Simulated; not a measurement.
# ZnCu2Se4, HSE06: a self-consistent calculation at fixed positions

Program: an electronic-structure code (development build), plane waves with its own PAW datasets. The cell is a known structure type with other elements put in, at an estimated volume. It was generated, and needn't be a real material.

## Input

Lengths are in Å, energies in eV and positions fractional. Keys for the starting density, mixing and convergence are left out.

```yaml
crystal:
  lattice:
    - [0.0, 5.496948, 0.0]
    - [5.496948, 0.0, 0.0]
    - [2.748474, 2.748474, -5.444007]
  atoms:
    - { symbol: Zn, position: [0.0, 0.0, 0.0] }
    - { symbol: Cu, position: [0.75, 0.25, 0.5] }
    - { symbol: Se, position: [0.38, 0.39, 0.74] }
    - { symbol: Se, position: [0.61, 0.12, 0.26] }
    - { symbol: Se, position: [0.88, 0.87, 0.74] }
    - { symbol: Se, position: [0.13, 0.62, 0.26] }
    - { symbol: Cu, position: [0.5, 0.5, 0.0] }
kpoints:
  mp_grid: { grid: [2, 2, 2], shift: [0, 0, 0] }
magnetization:
  spin_polarized: false
scf:
  occupations: { method: cold, width: 0.268 }
hamiltonian:
  pseudopotentials: { kind: paw }
  xc: hse06
basis:
  ecutwfc: 420
```

## Result

The hybrid ran on the mesh above. Its free energy and density were then corrected to a 4×4×4 mesh, by adding the change that a PBE run showed between the two meshes.

- Free energy: -38449.1701 eV per cell, -5492.7386 eV per atom (its zero depends on the PAW datasets)
- Valence electrons: 114
- k-points at the start of the run: 4
- Spin: not polarised

Electrons near each atom are the smooth valence density's integral over a sphere (radii in Å: Zn 1.40, Cu 1.40, Se 1.40). The spheres may overlap, only waves up to 11 Å⁻¹ are summed, and the values aren't ionic charges.

| Atom | Electrons |
|---|---|
| Zn 1 | 11.40 |
| Cu 2 | 18.69 |
| Se 3 | 14.96 |
| Se 4 | 14.96 |
| Se 5 | 14.96 |
| Se 6 | 14.96 |
| Cu 7 | 18.71 |

Long-wave Fourier components of the smooth valence density, as its integral over the cell times exp(-iG·r), in electrons:

| h k l | d, Å | Re | Im |
|---|---|---|---|
| 0 0 1 | 5.444 | 7.00 | 0.00 |
| 0 1 0 | 4.907 | -7.92 | -15.7 |
| 0 1 1 | 4.907 | -7.92 | 15.7 |
| 1 0 0 | 4.907 | -7.92 | 15.7 |
| 1 0 1 | 4.907 | -7.92 | -15.7 |
| 1 1 1 | 3.887 | 9.47 | 0.00 |
| 1 -1 0 | 3.887 | 9.47 | 0.00 |
| 1 1 0 | 3.163 | 38.4 | 44.6 |
| 1 1 2 | 3.163 | 38.4 | -44.6 |
| 1 -1 1 | 3.163 | 38.4 | 44.6 |
| 1 -1 -1 | 3.163 | 38.4 | -44.6 |
| 0 1 2 | 3.029 | -5.08 | -15.4 |
| 0 1 -1 | 3.029 | -5.08 | 15.4 |
| 1 0 2 | 3.029 | -5.08 | 15.4 |

This state isn't known to be the ground state.
